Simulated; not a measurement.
# Ta2O5, revPBE with spin-orbit coupling: a self-consistent calculation at fixed positions

Program: an electronic-structure code (development build), plane waves with its own PAW datasets. The cell is strained, with displaced atoms. It was generated, and needn't be a real material.

## Input

Lengths are in Å, energies in eV and positions fractional. Keys for the starting density, mixing and convergence are left out.

```yaml
crystal:
  lattice:
    - [2.61725024, 2.35845621, -0.00062125]
    - [2.61652901, -2.35765424, -0.00787009]
    - [1.8402581, -0.00829714, -5.58128197]
  atoms:
    - { symbol: Ta, position: [0.22652375, 0.22105044, 0.72749986] }
    - { symbol: Ta, position: [0.77318776, 0.79602292, 0.27544141] }
    - { symbol: O, position: [0.35266102, 0.03347644, 0.06805003] }
    - { symbol: O, position: [0.98309013, 0.6521884, 0.93683267] }
    - { symbol: O, position: [0.78089842, 0.40204144, 0.67458521] }
    - { symbol: O, position: [0.58810798, 0.2370448, 0.32483375] }
    - { symbol: O, position: [0.2010397, 0.78944872, 0.49819722] }
kpoints:
  mp_grid: { grid: [5, 5, 3], shift: [0.0, 0.5, 0.0] }
magnetization:
  noncollinear: true
  spin_orbit: true
scf:
  occupations: { method: gaussian, width: 0.0128 }
hamiltonian:
  pseudopotentials: { kind: paw_fr }
  xc: revpbe
basis:
  ecutwfc: 420
```

## Result

- Free energy: -22771.1248 eV per cell, -3253.0178 eV per atom (its zero depends on the PAW datasets)
- Energy extrapolated to zero smearing: -22771.1248 eV per cell
- Valence electrons: 56
- k-points at the start of the run: 38
- Spin: spinor wavefunctions, with every site's spin moment under 0.01 μB

Electrons near each atom are the smooth valence density's integral over a sphere (radii in Å: Ta 1.40, O 0.95). The spheres may overlap, only waves up to 11 Å⁻¹ are summed, and the values aren't ionic charges.

| Atom | Electrons |
|---|---|
| Ta 1 | 12.02 |
| Ta 2 | 12.09 |
| O 3 | 5.75 |
| O 4 | 5.73 |
| O 5 | 6.02 |
| O 6 | 6.04 |
| O 7 | 5.83 |

Long-wave Fourier components of the smooth valence density, as its integral over the cell times exp(-iG·r), in electrons:

| h k l | d, Å | Re | Im |
|---|---|---|---|
| 0 0 1 | 5.578 | -3.33 | -0.20 |
| 1 0 0 | 3.422 | 2.32 | -0.71 |
| 0 1 0 | 3.418 | 2.99 | -0.14 |
| 0 1 1 | 3.248 | 11.4 | -6.09 |
| 1 0 1 | 3.244 | 11.3 | 5.55 |
| 0 0 2 | 2.789 | -6.14 | 0.12 |
| 1 0 -1 | 2.673 | -6.48 | -8.23 |
| 0 1 -1 | 2.666 | -6.15 | 7.84 |
| 1 1 1 | 2.592 | -1.31 | -0.11 |
| 1 1 0 | 2.484 | -7.52 | 1.02 |
| 0 1 2 | 2.438 | -3.31 | 7.95 |
| 1 0 2 | 2.433 | -1.70 | -7.68 |
| 1 -1 0 | 2.358 | -2.14 | -13.7 |
| 1 1 2 | 2.237 | -3.76 | 0.64 |

This state isn't known to be the ground state.
